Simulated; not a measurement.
# LaBi, a composed functional +U: a self-consistent calculation at fixed positions

Program: an electronic-structure code (development build), plane waves with its own PAW datasets. The cell matches entry 9008657 of the Crystallography Open Database, at 1.006 times its volume per atom.

## Input

Lengths are in Å, energies in eV and positions fractional. Keys for the starting density, mixing and convergence are left out.

```yaml
crystal:
  lattice:
    - [0.0, 3.288929, 3.288929]
    - [3.288929, 0.0, 3.288929]
    - [3.288929, 3.288929, 0.0]
  atoms:
    - { symbol: La, position: [0.0, 0.0, 0.0] }
    - { symbol: Bi, position: [0.5, 0.5, 0.5] }
kpoints:
  mp_grid: { grid: [5, 5, 5], shift: [0.0, 0.0, 0.0] }
magnetization:
  spin_polarized: false
scf:
  occupations: { method: fermi_dirac }
  lower_state_search: "off"
hamiltonian:
  pseudopotentials: { kind: paw }
  xc: { exchange: { b88: 0.37, pbe: 0.63 }, correlation: lyp }
  hubbard:
    projectors: all-electron-ortho-atomic
    sites: [{ species: La, l: f, u_eff: 6.32 }]
basis:
  ecutwfc: 420
```

## Result

- Free energy: -18652.6305 eV per cell, -9326.3152 eV per atom (its zero depends on the PAW datasets)
- Energy extrapolated to zero smearing: -18652.6222 eV per cell
- Valence electrons: 26
- k-points at the start of the run: 10
- Spin: not polarised

Electrons near each atom are the smooth valence density's integral over a sphere (radii in Å: La 1.40, Bi 1.40). The spheres may overlap, only waves up to 11 Å⁻¹ are summed, and the values aren't ionic charges.

| Atom | Electrons |
|---|---|
| La 1 | 8.16 |
| Bi 2 | 13.10 |

Eigenvalues of the Hubbard occupation matrices (for one spin):

- La 1 4f: 0.00 0.00 0.00 0.00 0.01 0.01 0.01

Long-wave Fourier components of the smooth valence density, as its integral over the cell times exp(-iG·r), in electrons:

| h k l | d, Å | Re | Im |
|---|---|---|---|
| 0 1 0 | 3.798 | -4.39 | 0.00 |
| 1 0 0 | 3.798 | -4.39 | 0.00 |
| 0 0 1 | 3.798 | -4.39 | 0.00 |
| 1 1 1 | 3.798 | -4.39 | 0.00 |
| 0 1 1 | 3.289 | 13.3 | 0.00 |
| 1 0 1 | 3.289 | 13.3 | 0.00 |
| 1 1 0 | 3.289 | 13.3 | 0.00 |
| 1 -1 0 | 2.326 | 7.89 | 0.00 |
| 0 1 -1 | 2.326 | 7.89 | 0.00 |
| 1 0 -1 | 2.326 | 7.89 | 0.00 |
| 1 2 1 | 2.326 | 7.89 | 0.00 |
| 2 1 1 | 2.326 | 7.89 | 0.00 |
| 1 1 2 | 2.326 | 7.89 | 0.00 |
| 1 -1 1 | 1.983 | -2.80 | 0.00 |

This state isn't known to be the ground state.
